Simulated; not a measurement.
# ErNaSe2, a composed functional: a self-consistent calculation at fixed positions

Program: an electronic-structure code (development build), plane waves with its own PAW datasets. The cell is a known structure type with other elements put in, at an estimated volume. It was generated, and needn't be a real material.

## Input

Lengths are in Å, energies in eV and positions fractional. Keys for the starting density, mixing and convergence are left out.

```yaml
crystal:
  lattice:
    - [4.073101, 0.0, 0.0]
    - [-2.036551, 3.527411, 0.0]
    - [0.0, -2.351604, 6.926513]
  atoms:
    - { symbol: Er, position: [0.5, 0.0, 0.5] }
    - { symbol: Na, position: [0.0, 0.0, 0.0] }
    - { symbol: Se, position: [0.24146, 0.48292, 0.72438] }
    - { symbol: Se, position: [0.75854, 0.51708, 0.27562] }
kpoints:
  mp_grid: { grid: [5, 5, 3], shift: [0.0, 0.5, 0.0] }
magnetization:
  spin_polarized: false
scf:
  occupations: { method: gaussian, width: 0.1007 }
  lower_state_search: "off"
hamiltonian:
  pseudopotentials: { kind: paw }
  xc: { exchange: { b88: 0.28, rpw86: 0.72 }, correlation: lyp }
basis:
  ecutwfc: 420
```

## Result

- Free energy: -24626.8727 eV per cell, -6156.7182 eV per atom (its zero depends on the PAW datasets)
- Energy extrapolated to zero smearing: -24626.8127 eV per cell
- Valence electrons: 63
- k-points at the start of the run: 24
- Spin: not polarised

Electrons near each atom are the smooth valence density's integral over a sphere (radii in Å: Er 1.40, Na 1.40, Se 1.40). The spheres may overlap, only waves up to 11 Å⁻¹ are summed, and the values aren't ionic charges.

| Atom | Electrons |
|---|---|
| Er 1 | 19.98 |
| Na 2 | 8.26 |
| Se 3 | 15.13 |
| Se 4 | 15.13 |

Long-wave Fourier components of the smooth valence density, as its integral over the cell times exp(-iG·r), in electrons:

| h k l | d, Å | Re | Im |
|---|---|---|---|
| 0 0 1 | 6.926 | -16.4 | 0.00 |
| 1 -1 0 | 3.478 | -7.49 | 0.00 |
| 0 1 -1 | 3.478 | -7.49 | 0.00 |
| 1 0 0 | 3.478 | -7.49 | 0.00 |
| 0 0 2 | 3.463 | 0.13 | 0.00 |
| 1 -1 1 | 3.340 | -0.90 | 0.00 |
| 0 1 0 | 3.340 | -0.90 | 0.00 |
| 1 0 -1 | 3.340 | -0.90 | 0.00 |
| 1 0 1 | 2.918 | 41.9 | 0.00 |
| 0 1 -2 | 2.918 | 41.9 | 0.00 |
| 1 -1 -1 | 2.918 | 41.9 | 0.00 |
| 0 1 1 | 2.689 | -1.71 | 0.00 |
| 1 0 -2 | 2.689 | -1.71 | 0.00 |
| 1 -1 2 | 2.689 | -1.71 | 0.00 |

This state isn't known to be the ground state.
